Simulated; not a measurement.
# Cs2Zr2Cu2Sn6, r2SCAN with spin-orbit coupling: a self-consistent calculation at fixed positions

Program: an electronic-structure code (development build), plane waves with its own PAW datasets. The cell is a known structure type with other elements put in, at an estimated volume. It was generated, and needn't be a real material.

## Input

Lengths are in Å, energies in eV and positions fractional. Keys for the starting density, mixing and convergence are left out.

```yaml
crystal:
  lattice:
    - [3.963665, 0.0, 0.0]
    - [1.981833, -8.043611, 0.0]
    - [0.0, 0.0, -10.373775]
  atoms:
    - { symbol: Cs, position: [0.74457, 0.51086, 0.75] }
    - { symbol: Cs, position: [0.25543, 0.48914, 0.25] }
    - { symbol: Zr, position: [0.0, 0.0, 0.0] }
    - { symbol: Zr, position: [0.0, 0.0, 0.5] }
    - { symbol: Cu, position: [0.46521, 0.06958, 0.75] }
    - { symbol: Cu, position: [0.53479, 0.93042, 0.25] }
    - { symbol: Sn, position: [0.38538, 0.22924, 0.9511] }
    - { symbol: Sn, position: [0.61462, 0.77076, 0.4511] }
    - { symbol: Sn, position: [0.61462, 0.77076, 0.0489] }
    - { symbol: Sn, position: [0.38538, 0.22924, 0.5489] }
    - { symbol: Sn, position: [0.05833, 0.88334, 0.75] }
    - { symbol: Sn, position: [0.94167, 0.11666, 0.25] }
kpoints:
  mp_grid: { grid: [5, 3, 2], shift: [0.0, 0.5, 0.5] }
magnetization:
  noncollinear: true
  spin_orbit: true
scf:
  occupations: { method: fermi_dirac, width: 0.019 }
hamiltonian:
  pseudopotentials: { kind: paw_fr }
  xc: r2scan
basis:
  ecutwfc: 500
```

## Result

- Free energy: -69153.3686 eV per cell, -5762.7807 eV per atom (its zero depends on the PAW datasets)
- Energy extrapolated to zero smearing: -69153.3636 eV per cell
- Valence electrons: 164
- k-points at the start of the run: 8
- Spin: spinor wavefunctions, with every site's spin moment under 0.01 μB

Electrons near each atom are the smooth valence density's integral over a sphere (radii in Å: Cs 1.40, Zr 1.40, Cu 1.40, Sn 1.40). The spheres may overlap, only waves up to 11 Å⁻¹ are summed, and the values aren't ionic charges.

| Atom | Electrons |
|---|---|
| Cs 1 | 6.70 |
| Cs 2 | 6.70 |
| Zr 3 | 10.29 |
| Zr 4 | 10.29 |
| Cu 5 | 18.82 |
| Cu 6 | 18.82 |
| Sn 7 | 12.43 |
| Sn 8 | 12.43 |
| Sn 9 | 12.43 |
| Sn 10 | 12.43 |
| Sn 11 | 12.50 |
| Sn 12 | 12.50 |

Long-wave Fourier components of the smooth valence density, as its integral over the cell times exp(-iG·r), in electrons:

| h k l | d, Å | Re | Im |
|---|---|---|---|
| 0 1 0 | 8.044 | 65.1 | 0.00 |
| 0 1 1 | 6.357 | 12.5 | 0.00 |
| 0 1 -1 | 6.357 | -12.5 | 0.00 |
| 0 0 2 | 5.187 | -13.2 | 0.00 |
| 0 1 2 | 4.359 | -14.5 | 0.00 |
| 0 1 -2 | 4.359 | -14.5 | 0.00 |
| 0 2 0 | 4.022 | 8.66 | 0.00 |
| 1 1 0 | 3.849 | -27.5 | 0.00 |
| 1 0 0 | 3.849 | -27.5 | 0.00 |
| 0 2 1 | 3.750 | 9.30 | 0.00 |
| 0 2 -1 | 3.750 | -9.30 | 0.00 |
| 1 1 1 | 3.608 | -12.9 | 0.00 |
| 1 1 -1 | 3.608 | 12.9 | 0.00 |
| 1 0 1 | 3.608 | 12.9 | 0.00 |

This state isn't known to be the ground state.
